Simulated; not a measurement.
# Co2TbB2, PBE +U: a self-consistent calculation at fixed positions

Program: an electronic-structure code (development build), plane waves with its own PAW datasets. The cell is strained, with displaced atoms. It was generated, and needn't be a real material.

## Input

Lengths are in Å, energies in eV and positions fractional. Keys for the starting density, mixing and convergence are left out.

```yaml
crystal:
  lattice:
    - [0.010695, 3.544127, 0.014256]
    - [3.539791, 0.010695, -0.007679]
    - [1.78541, 1.758535, -4.622665]
  atoms:
    - { symbol: Co, position: [0.737603, 0.205806, 0.500067] }
    - { symbol: Co, position: [0.235094, 0.753118, 0.518002] }
    - { symbol: Tb, position: [0.973704, 0.927408, 0.982406] }
    - { symbol: B, position: [0.334925, 0.397767, 0.244515] }
    - { symbol: B, position: [0.608539, 0.633358, 0.714261] }
kpoints:
  mp_grid: { grid: [5, 5, 4], shift: [0.0, 0.0, 0.0] }
magnetization:
  spin_polarized: true
scf:
  occupations: { method: fermi_dirac }
hamiltonian:
  pseudopotentials: { kind: paw }
  xc: pbe
  hubbard:
    projectors: all-electron-ortho-atomic
    sites: [{ species: Tb, l: f, u_eff: 6.89 }]
basis:
  ecutwfc: 420
```

## Result

- Free energy: -20509.1139 eV per cell, -4101.8228 eV per atom (its zero depends on the PAW datasets)
- Energy extrapolated to zero smearing: -20509.0729 eV per cell
- Valence electrons: 59
- k-points at the start of the run: 51
- Spin: collinear
- Total spin moment of the cell: about 6.1 μB

Electrons near each atom are the smooth valence density's integral over a sphere (radii in Å: Co 1.39, Tb 1.40, B 1.15). The spheres may overlap, only waves up to 11 Å⁻¹ are summed, and the values aren't ionic charges. The spin moments are the program's own, from other spheres that don't overlap.

| Atom | Electrons | Spin moment, μB |
|---|---|---|
| Co 1 | 17.44 | -0.03 |
| Co 2 | 17.47 | -0.03 |
| Tb 3 | 16.96 | 5.99 |
| B 4 | 2.80 | 0.00 |
| B 5 | 3.18 | -0.01 |

Eigenvalues of the Hubbard occupation matrices (spin up; spin down):

- Tb 3 4f: 1.00 1.00 1.00 1.00 1.00 1.00 1.00; 0.00 0.00 0.01 0.01 0.01 0.01 0.99

Long-wave Fourier components of the smooth valence density, as its integral over the cell times exp(-iG·r), in electrons:

| h k l | d, Å | Re | Im |
|---|---|---|---|
| 0 0 1 | 4.626 | -15.2 | 3.30 |
| 1 0 0 | 3.318 | 10.4 | 1.70 |
| 0 1 1 | 3.311 | 3.12 | 6.24 |
| 0 1 0 | 3.301 | 12.6 | 6.25 |
| 1 0 1 | 3.300 | 11.1 | 2.72 |
| 1 1 1 | 2.512 | -12.7 | 3.48 |
| 1 -1 0 | 2.497 | -11.1 | -1.24 |
| 1 0 -1 | 2.336 | 9.05 | 0.38 |
| 0 1 2 | 2.330 | 14.1 | 5.98 |
| 0 1 -1 | 2.320 | 7.75 | 2.41 |
| 1 0 2 | 2.317 | 7.23 | 4.00 |
| 0 0 2 | 2.313 | 28.3 | -0.92 |
| 1 1 0 | 2.210 | 26.9 | 9.32 |
| 1 -1 -1 | 2.205 | 27.8 | -3.13 |

This state isn't known to be the ground state. An open f shell has many self-consistent states, and a run often ends in a higher one.
